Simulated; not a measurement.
# Sb2Mn2, LDA +U with spin-orbit coupling: a self-consistent calculation at fixed positions

Program: an electronic-structure code (development build), plane waves with its own PAW datasets. The cell matches entry 1539319 of the Crystallography Open Database, at 1.030 times its volume per atom.

## Input

Lengths are in Å, energies in eV and positions fractional. Keys for the starting density, mixing and convergence are left out.

```yaml
crystal:
  lattice:
    - [4.18105836, 0.0, 0.0]
    - [-2.09052918, 3.62090763, 0.0]
    - [0.0, 0.0, 5.8474222]
  atoms:
    - { symbol: Sb, position: [0.3333, 0.6667, 0.25] }
    - { symbol: Sb, position: [0.6666, 0.3333, 0.75] }
    - { symbol: Mn, position: [0.0, 0.0, 0.0], spin: 4.5, spin_axis: [-0.99698, -0.0173, -0.07574] }
    - { symbol: Mn, position: [0.0, 0.0, 0.5], spin: 4.5, spin_axis: [-0.99698, -0.0173, -0.07574] }
kpoints:
  mp_grid: { grid: [5, 5, 3], shift: [0.0, 0.0, 0.0] }
magnetization:
  noncollinear: true
  spin_orbit: true
scf:
  occupations: { method: fermi_dirac }
hamiltonian:
  pseudopotentials: { kind: paw_fr }
  xc: lda
  hubbard:
    projectors: all-electron-ortho-atomic
    sites: [{ species: Mn, l: d, u_eff: 5.39 }]
basis:
  ecutwfc: 420
```

## Result

- Free energy: -20354.0070 eV per cell, -5088.5018 eV per atom (its zero depends on the PAW datasets)
- Energy extrapolated to zero smearing: -20353.9849 eV per cell
- Valence electrons: 60
- k-points at the start of the run: 75
- Spin: spinor wavefunctions
- Total spin moment of the cell: about (0.0, 0.0, -8.3) μB

Electrons near each atom are the smooth valence density's integral over a sphere (radii in Å: Sb 1.40, Mn 1.40). The spheres may overlap, only waves up to 11 Å⁻¹ are summed, and the values aren't ionic charges. The spin moments are the program's own, under a smooth weight round each atom that overlaps its neighbours', so an atom can show some of a neighbour's spin and they needn't add up to the total.

| Atom | Electrons | Spin moment (x, y, z), μB |
|---|---|---|
| Sb 1 | 13.24 | 0.00, 0.00, 0.13 |
| Sb 2 | 13.24 | 0.00, 0.00, 0.13 |
| Mn 3 | 14.09 | 0.02, 0.00, -3.98 |
| Mn 4 | 14.09 | 0.02, 0.00, -3.98 |

Eigenvalues of the Hubbard occupation matrices (spin and orbital together):

- Mn 3 3d: 0.03 0.03 0.06 0.18 0.18 0.97 0.97 0.99 0.99 0.99
- Mn 4 3d: 0.03 0.03 0.06 0.18 0.18 0.97 0.97 0.99 0.99 0.99

Long-wave Fourier components of the smooth valence density, as its integral over the cell times exp(-iG·r), in electrons:

| h k l | d, Å | Re | Im |
|---|---|---|---|
| 0 1 0 | 3.621 | 12.5 | 0.00 |
| 1 0 0 | 3.621 | 12.5 | 0.00 |
| 1 -1 0 | 3.621 | 12.5 | 0.00 |
| 0 1 1 | 3.079 | 15.7 | 0.00 |
| 0 1 -1 | 3.079 | -15.7 | 0.00 |
| 1 0 1 | 3.079 | -15.7 | 0.00 |
| 1 0 -1 | 3.079 | 15.7 | 0.00 |
| 1 -1 1 | 3.079 | 15.7 | 0.00 |
| 1 -1 -1 | 3.079 | -15.7 | 0.00 |
| 0 0 2 | 2.924 | 2.83 | 0.00 |
| 0 1 2 | 2.275 | 23.6 | 0.00 |
| 0 1 -2 | 2.275 | 23.6 | 0.00 |
| 1 0 2 | 2.275 | 23.6 | 0.00 |
| 1 0 -2 | 2.275 | 23.6 | 0.00 |

This state isn't known to be the ground state.
